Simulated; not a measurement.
# Pt5Re, PBE with spin-orbit coupling: a self-consistent calculation at fixed positions

Program: an electronic-structure code (development build), plane waves with its own PAW datasets. The cell is a known structure type with other elements put in, at an estimated volume. It was generated, and needn't be a real material.

## Input

Lengths are in Å, energies in eV and positions fractional. Keys for the starting density, mixing and convergence are left out.

```yaml
crystal:
  lattice:
    - [2.515889, 4.357647, 0.0]
    - [-2.515889, 4.357647, 0.0]
    - [0.0, 0.0, 4.073637]
  atoms:
    - { symbol: Pt, position: [0.3333, 0.3334, 0.0] }
    - { symbol: Pt, position: [0.6666, 0.6667, 0.0] }
    - { symbol: Pt, position: [0.5, 0.5, 0.5] }
    - { symbol: Pt, position: [0.5, 0.0, 0.5] }
    - { symbol: Pt, position: [0.0, 0.5, 0.5] }
    - { symbol: Re, position: [0.0, 0.0, 0.0] }
kpoints:
  mp_grid: { grid: [4, 4, 5], shift: [0.0, 0.0, 0.5] }
magnetization:
  noncollinear: true
  spin_orbit: true
scf:
  occupations: { method: methfessel_paxton, width: 0.1495 }
hamiltonian:
  pseudopotentials: { kind: paw_fr }
  xc: pbe
basis:
  ecutwfc: 420
```

## Result

- Free energy: -73676.4456 eV per cell, -12279.4076 eV per atom (its zero depends on the PAW datasets)
- Energy extrapolated to zero smearing: -73676.4430 eV per cell
- Valence electrons: 105
- k-points at the start of the run: 21
- Spin: spinor wavefunctions, with every site's spin moment under 0.01 μB

Electrons near each atom are the smooth valence density's integral over a sphere (radii in Å: Pt 1.40, Re 1.40). The spheres may overlap, only waves up to 11 Å⁻¹ are summed, and the values aren't ionic charges.

| Atom | Electrons |
|---|---|
| Pt 1 | 17.62 |
| Pt 2 | 17.62 |
| Pt 3 | 17.72 |
| Pt 4 | 17.72 |
| Pt 5 | 17.72 |
| Re 6 | 13.15 |

Long-wave Fourier components of the smooth valence density, as its integral over the cell times exp(-iG·r), in electrons:

| h k l | d, Å | Re | Im |
|---|---|---|---|
| 0 1 0 | 4.358 | -16.9 | 0.00 |
| 1 0 0 | 4.358 | -16.9 | 0.00 |
| 1 1 0 | 4.358 | -16.9 | 0.00 |
| 0 0 1 | 4.074 | -3.00 | 0.00 |
| 0 1 1 | 2.976 | 8.03 | 0.00 |
| 0 1 -1 | 2.976 | 8.03 | 0.00 |
| 1 0 1 | 2.976 | 8.03 | 0.00 |
| 1 0 -1 | 2.976 | 8.03 | 0.00 |
| 1 1 1 | 2.976 | 8.04 | 0.00 |
| 1 1 -1 | 2.976 | 8.04 | 0.00 |
| 1 -1 0 | 2.516 | 15.4 | 0.01 |
| 1 2 0 | 2.516 | 15.4 | -0.01 |
| 2 1 0 | 2.516 | 15.4 | 0.01 |
| 0 2 0 | 2.179 | 19.9 | 0.00 |

This state isn't known to be the ground state.
